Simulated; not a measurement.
# CeSe2O2, PBE: a self-consistent calculation at fixed positions

Program: an electronic-structure code (development build), plane waves with its own PAW datasets. The cell is a crystal's, with a point defect. It was generated, and needn't be a real material.

## Input

Lengths are in Å, energies in eV and positions fractional. Keys for the starting density, mixing and convergence are left out.

```yaml
crystal:
  lattice:
    - [4.178285, 0.02335, -0.025965]
    - [0.02335, 4.13305, 0.083576]
    - [-0.045368, 0.146029, 7.173596]
  atoms:
    - { symbol: Ce, position: [0.716701, 0.794316, 0.799558] }
    - { symbol: Se, position: [0.249956, 0.202393, 0.59641] }
    - { symbol: Se, position: [0.677851, 0.758528, 0.323655] }
    - { symbol: O, position: [0.771163, 0.276527, 0.033089] }
    - { symbol: O, position: [0.228537, 0.694942, 0.997378] }
kpoints:
  mp_grid: { grid: [4, 4, 3], shift: [0.0, 0.5, 0.0] }
magnetization:
  spin_polarized: false
scf:
  occupations: { method: fermi_dirac }
  lower_state_search: "off"
hamiltonian:
  pseudopotentials: { kind: paw }
  xc: pbe
basis:
  ecutwfc: 420
```

## Result

- Free energy: -18645.6728 eV per cell, -3729.1346 eV per atom (its zero depends on the PAW datasets)
- Energy extrapolated to zero smearing: -18645.5100 eV per cell
- Valence electrons: 56
- k-points at the start of the run: 24
- Spin: not polarised

Electrons near each atom are the smooth valence density's integral over a sphere (radii in Å: Ce 1.40, Se 1.40, O 0.95). The spheres may overlap, only waves up to 11 Å⁻¹ are summed, and the values aren't ionic charges.

| Atom | Electrons |
|---|---|
| Ce 1 | 9.12 |
| Se 2 | 14.79 |
| Se 3 | 14.39 |
| O 4 | 5.28 |
| O 5 | 5.32 |

Long-wave Fourier components of the smooth valence density, as its integral over the cell times exp(-iG·r), in electrons:

| h k l | d, Å | Re | Im |
|---|---|---|---|
| 0 0 1 | 7.169 | -4.28 | 3.36 |
| 1 0 0 | 4.178 | -5.63 | 5.18 |
| 0 1 0 | 4.130 | 3.78 | 6.72 |
| 0 1 1 | 3.643 | 5.54 | 8.94 |
| 1 0 -1 | 3.630 | -8.79 | 3.35 |
| 1 0 1 | 3.590 | 15.3 | 9.95 |
| 0 0 2 | 3.584 | 1.75 | -0.18 |
| 0 1 -1 | 3.517 | -15.8 | 2.46 |
| 1 1 0 | 2.954 | -16.4 | -6.26 |
| 1 -1 0 | 2.920 | 14.7 | 4.76 |
| 0 1 2 | 2.763 | -23.6 | -14.0 |
| 1 1 1 | 2.751 | 16.2 | 3.39 |
| 1 -1 -1 | 2.741 | -23.3 | -0.08 |
| 1 0 -2 | 2.738 | 21.6 | -8.17 |

This state isn't known to be the ground state.
